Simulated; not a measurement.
# CrBe8O9, r2SCAN: a self-consistent calculation at fixed positions

Program: an electronic-structure code (development build), plane waves with its own PAW datasets. The cell is a slab in vacuum. It was generated, and needn't be a real material.

## Input

Lengths are in Å, energies in eV and positions fractional. Keys for the starting density, mixing and convergence are left out.

```yaml
crystal:
  lattice:
    - [8.11820244, 0.0, 0.0]
    - [-4.05910122, 7.03056954, 0.0]
    - [0.0, 0.0, 12.0]
  atoms:
    - { symbol: Cr, position: [0.0, 0.0, 0.5], spin: -0.05 }
    - { symbol: Be, position: [0.0, 0.333333333, 0.5] }
    - { symbol: Be, position: [0.0, 0.666666667, 0.5] }
    - { symbol: Be, position: [0.333333333, 0.0, 0.5] }
    - { symbol: Be, position: [0.333333333, 0.333333333, 0.5] }
    - { symbol: Be, position: [0.333333333, 0.666666667, 0.5] }
    - { symbol: Be, position: [0.666666667, 0.0, 0.5] }
    - { symbol: Be, position: [0.666666667, 0.333333333, 0.5] }
    - { symbol: Be, position: [0.666666667, 0.666666667, 0.5] }
    - { symbol: O, position: [0.114177255, 0.22835451, 0.5] }
    - { symbol: O, position: [0.111111111, 0.555555556, 0.5] }
    - { symbol: O, position: [0.114177255, 0.885822745, 0.5] }
    - { symbol: O, position: [0.444444444, 0.222222222, 0.5] }
    - { symbol: O, position: [0.444444444, 0.555555556, 0.5] }
    - { symbol: O, position: [0.444444444, 0.888888889, 0.5] }
    - { symbol: O, position: [0.777777778, 0.222222222, 0.5] }
    - { symbol: O, position: [0.777777778, 0.555555556, 0.5] }
    - { symbol: O, position: [0.77164549, 0.885822745, 0.5] }
kpoints:
  mp_grid: { grid: [3, 3, 1], shift: [0.0, 0.0, 0.0] }
magnetization:
  spin_polarized: true
scf:
  occupations: { method: gaussian, width: 0.0122 }
  lower_state_search: "off"
hamiltonian:
  pseudopotentials: { kind: paw }
  xc: r2scan
basis:
  ecutwfc: 500
```

## Result

- Free energy: -9265.8637 eV per cell, -514.7702 eV per atom (its zero depends on the PAW datasets)
- Valence electrons: 84
- Spin: collinear
- Total spin moment of the cell: about -2.0 μB

Electrons near each atom are the smooth valence density's integral over a sphere (radii in Å: Cr 1.40, Be 1.31, O 0.95). The spheres may overlap, only waves up to 11 Å⁻¹ are summed, and the values aren't ionic charges. The spin moments are the program's own, from other spheres that don't overlap.

| Atom | Electrons | Spin moment, μB |
|---|---|---|
| Cr 1 | 16.62 | -1.34 |
| Be 2 | 4.52 | 0.00 |
| Be 3 | 4.52 | 0.00 |
| Be 4 | 4.52 | 0.00 |
| Be 5 | 4.52 | 0.00 |
| Be 6 | 4.44 | 0.00 |
| Be 7 | 4.52 | 0.00 |
| Be 8 | 4.42 | 0.00 |
| Be 9 | 4.52 | 0.00 |
| O 10 | 6.08 | -0.01 |
| O 11 | 5.93 | 0.00 |
| O 12 | 6.08 | -0.01 |
| O 13 | 5.93 | 0.00 |
| O 14 | 5.93 | 0.00 |
| O 15 | 5.93 | 0.00 |
| O 16 | 5.93 | 0.00 |
| O 17 | 5.93 | 0.00 |
| O 18 | 6.08 | -0.01 |

Long-wave Fourier components of the smooth valence density, as its integral over the cell times exp(-iG·r), in electrons:

| h k l | d, Å | Re | Im |
|---|---|---|---|
| 0 0 1 | 12.000 | -81.3 | 0.00 |
| 1 0 0 | 7.031 | 11.1 | -0.13 |
| 1 -1 0 | 7.031 | 11.1 | 0.13 |
| 0 1 0 | 7.031 | 11.1 | 0.13 |
| 0 1 1 | 6.066 | -10.7 | -0.13 |
| 0 1 -1 | 6.066 | -10.7 | -0.13 |
| 1 0 1 | 6.066 | -10.7 | 0.13 |
| 1 0 -1 | 6.066 | -10.7 | 0.13 |
| 1 -1 1 | 6.066 | -10.7 | -0.13 |
| 1 -1 -1 | 6.066 | -10.7 | -0.13 |
| 0 0 2 | 6.000 | 74.2 | 0.00 |
| 0 1 2 | 4.564 | 9.80 | 0.12 |
| 0 1 -2 | 4.564 | 9.80 | 0.12 |
| 1 0 2 | 4.564 | 9.80 | -0.12 |

This state isn't known to be the ground state.
